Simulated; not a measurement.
# Br18Sr6Cu3Te3, a composed functional: a self-consistent calculation at fixed positions

Program: an electronic-structure code (development build), plane waves with its own PAW datasets. The cell is a slab in vacuum. It was generated, and needn't be a real material.

## Input

Lengths are in Å, energies in eV and positions fractional. Keys for the starting density, mixing and convergence are left out.

```yaml
crystal:
  lattice:
    - [6.682553, 0.0, 0.0]
    - [0.026165, -6.632994, 0.0]
    - [0.0, 0.0, 28.466408]
  atoms:
    - { symbol: Br, position: [0.399737, 0.31774, 0.039484] }
    - { symbol: Br, position: [0.930461, 0.817906, 0.224604] }
    - { symbol: Br, position: [0.390165, 0.281849, 0.409638] }
    - { symbol: Br, position: [0.897105, 0.403541, 0.040028] }
    - { symbol: Br, position: [0.403686, 0.916531, 0.223919] }
    - { symbol: Br, position: [0.912484, 0.3938, 0.403332] }
    - { symbol: Br, position: [0.806919, 0.897444, 0.038788] }
    - { symbol: Br, position: [0.302838, 0.395043, 0.223104] }
    - { symbol: Br, position: [0.803001, 0.899955, 0.405307] }
    - { symbol: Br, position: [0.298733, 0.803394, 0.041208] }
    - { symbol: Br, position: [0.821896, 0.318746, 0.225831] }
    - { symbol: Br, position: [0.313729, 0.813964, 0.408461] }
    - { symbol: Br, position: [0.621483, 0.58795, 0.120594] }
    - { symbol: Br, position: [0.111744, 0.099996, 0.301939] }
    - { symbol: Br, position: [0.600638, 0.594138, 0.482756] }
    - { symbol: Br, position: [0.114187, 0.09528, 0.144418] }
    - { symbol: Br, position: [0.613544, 0.606596, 0.32328] }
    - { symbol: Br, position: [0.141032, 0.105216, 0.51] }
    - { symbol: Sr, position: [0.621975, 0.111605, 0.128866] }
    - { symbol: Sr, position: [0.122815, 0.596989, 0.315616] }
    - { symbol: Sr, position: [0.59682, 0.08766, 0.500318] }
    - { symbol: Sr, position: [0.110309, 0.581582, 0.134561] }
    - { symbol: Sr, position: [0.585399, 0.103238, 0.313433] }
    - { symbol: Sr, position: [0.100655, 0.595687, 0.497947] }
    - { symbol: Cu, position: [0.123737, 0.126581, 0.037684] }
    - { symbol: Cu, position: [0.588776, 0.621841, 0.225717] }
    - { symbol: Cu, position: [0.104304, 0.094107, 0.407301] }
    - { symbol: Te, position: [0.60888, 0.610346, 0.0434] }
    - { symbol: Te, position: [0.103697, 0.113092, 0.22188] }
    - { symbol: Te, position: [0.615861, 0.610972, 0.413048] }
kpoints:
  mp_grid: { grid: [3, 3, 1], shift: [0.5, 0.0, 0.0] }
magnetization:
  spin_polarized: false
scf:
  occupations: { method: gaussian, width: 0.14 }
  lower_state_search: "off"
hamiltonian:
  pseudopotentials: { kind: paw }
  xc:
    exchange: { pbe: { weight: 1.0, kappa: 0.588, mu: 0.1381 } }
    correlation: pbe
basis:
  ecutwfc: 420
```

## Result

- Free energy: -110678.2047 eV per cell, -3689.2735 eV per atom (its zero depends on the PAW datasets)
- Energy extrapolated to zero smearing: -110678.1265 eV per cell
- Valence electrons: 291
- k-points at the start of the run: 5
- Spin: not polarised

Electrons near each atom are the smooth valence density's integral over a sphere (radii in Å: Br 1.40, Sr 1.40, Cu 1.40, Te 1.40). The spheres may overlap, only waves up to 11 Å⁻¹ are summed, and the values aren't ionic charges.

| Atom | Electrons |
|---|---|
| Br 1 | 6.39 |
| Br 2 | 6.43 |
| Br 3 | 6.29 |
| Br 4 | 6.35 |
| Br 5 | 6.43 |
| Br 6 | 6.33 |
| Br 7 | 6.33 |
| Br 8 | 6.46 |
| Br 9 | 6.43 |
| Br 10 | 6.28 |
| Br 11 | 6.39 |
| Br 12 | 6.38 |
| Br 13 | 6.45 |
| Br 14 | 6.40 |
| Br 15 | 6.79 |
| Br 16 | 6.45 |
| Br 17 | 6.21 |
| Br 18 | 6.05 |
| Sr 19 | 7.98 |
| Sr 20 | 7.98 |
| Sr 21 | 7.97 |
| Sr 22 | 7.98 |
| Sr 23 | 7.99 |
| Sr 24 | 7.96 |
| Cu 25 | 18.72 |
| Cu 26 | 18.69 |
| Cu 27 | 18.94 |
| Te 28 | 14.93 |
| Te 29 | 15.38 |
| Te 30 | 15.30 |

Long-wave Fourier components of the smooth valence density, as its integral over the cell times exp(-iG·r), in electrons:

| h k l | d, Å | Re | Im |
|---|---|---|---|
| 0 0 1 | 28.466 | -5.75 | -167 |
| 0 0 2 | 14.233 | 27.5 | -1.33 |
| 0 0 3 | 9.489 | -1.48 | -55.1 |
| 0 0 4 | 7.117 | 36.7 | 6.58 |
| 1 0 0 | 6.683 | 1.31 | -8.05 |
| 0 1 0 | 6.633 | 3.51 | -3.87 |
| 1 0 1 | 6.506 | -2.16 | 0.98 |
| 1 0 -1 | 6.506 | 3.62 | -0.53 |
| 0 1 1 | 6.460 | -3.38 | -3.31 |
| 0 1 -1 | 6.460 | -3.76 | -3.21 |
| 1 0 2 | 6.049 | 3.66 | -1.75 |
| 1 0 -2 | 6.049 | 3.06 | -4.00 |
| 0 1 2 | 6.012 | 1.49 | -1.11 |
| 0 1 -2 | 6.012 | 5.60 | -8.77 |

This state isn't known to be the ground state.
